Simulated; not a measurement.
# Cs2SbAgCl6, r2SCAN: a self-consistent calculation at fixed positions

Program: an electronic-structure code (development build), plane waves with its own PAW datasets. The cell is strained, with displaced atoms. It was generated, and needn't be a real material.

## Input

Lengths are in Å, energies in eV and positions fractional. Keys for the starting density, mixing and convergence are left out.

```yaml
crystal:
  lattice:
    - [-0.000675, 5.206932, 5.237379]
    - [5.2351, 0.011167, 5.225537]
    - [5.24636, 5.20635, -9.3e-05]
  atoms:
    - { symbol: Cs, position: [0.248397, 0.240805, 0.252595] }
    - { symbol: Cs, position: [0.756027, 0.744877, 0.747006] }
    - { symbol: Sb, position: [0.007229, 0.00461, 0.993903] }
    - { symbol: Ag, position: [0.512982, 0.496712, 0.492377] }
    - { symbol: Cl, position: [0.752085, 0.25599, 0.233949] }
    - { symbol: Cl, position: [0.238444, 0.75105, 0.256053] }
    - { symbol: Cl, position: [0.24824, 0.769612, 0.749514] }
    - { symbol: Cl, position: [0.756399, 0.25312, 0.752037] }
    - { symbol: Cl, position: [0.24497, 0.242097, 0.760175] }
    - { symbol: Cl, position: [0.757845, 0.748156, 0.262049] }
kpoints:
  mp_grid: { grid: [3, 3, 3], shift: [0.5, 0.0, 0.0] }
magnetization:
  spin_polarized: false
scf:
  occupations: { method: cold, width: 0.0492 }
  lower_state_search: "off"
hamiltonian:
  pseudopotentials: { kind: paw }
  xc: r2scan
basis:
  ecutwfc: 500
```

## Result

- Free energy: -31990.9189 eV per cell, -3199.0919 eV per atom (its zero depends on the PAW datasets)
- Energy extrapolated to zero smearing: -31990.9189 eV per cell
- Valence electrons: 94
- k-points at the start of the run: 14
- Spin: not polarised

Electrons near each atom are the smooth valence density's integral over a sphere (radii in Å: Cs 1.40, Sb 1.40, Ag 1.40, Cl 1.28). The spheres may overlap, only waves up to 11 Å⁻¹ are summed, and the values aren't ionic charges.

| Atom | Electrons |
|---|---|
| Cs 1 | 6.68 |
| Cs 2 | 6.68 |
| Sb 3 | 12.96 |
| Ag 4 | 17.95 |
| Cl 5 | 6.27 |
| Cl 6 | 6.26 |
| Cl 7 | 6.26 |
| Cl 8 | 6.27 |
| Cl 9 | 6.27 |
| Cl 10 | 6.26 |

Long-wave Fourier components of the smooth valence density, as its integral over the cell times exp(-iG·r), in electrons:

| h k l | d, Å | Re | Im |
|---|---|---|---|
| 1 0 0 | 6.038 | -2.66 | 0.87 |
| 0 0 1 | 6.037 | -4.19 | -0.35 |
| 1 1 1 | 6.037 | -2.24 | -0.29 |
| 0 1 0 | 6.019 | -3.50 | -0.70 |
| 0 1 1 | 5.241 | 27.7 | 0.11 |
| 1 1 0 | 5.231 | 27.6 | -3.38 |
| 1 0 1 | 5.201 | 27.6 | -0.69 |
| 1 0 -1 | 3.707 | 23.7 | -2.52 |
| 1 2 1 | 3.698 | 23.9 | 0.93 |
| 1 1 2 | 3.696 | 23.8 | -0.02 |
| 2 1 1 | 3.693 | 23.8 | -1.72 |
| 1 -1 0 | 3.688 | 23.8 | -3.46 |
| 0 1 -1 | 3.684 | 23.7 | -2.89 |
| 0 1 2 | 3.161 | -5.23 | -1.10 |

This state isn't known to be the ground state.
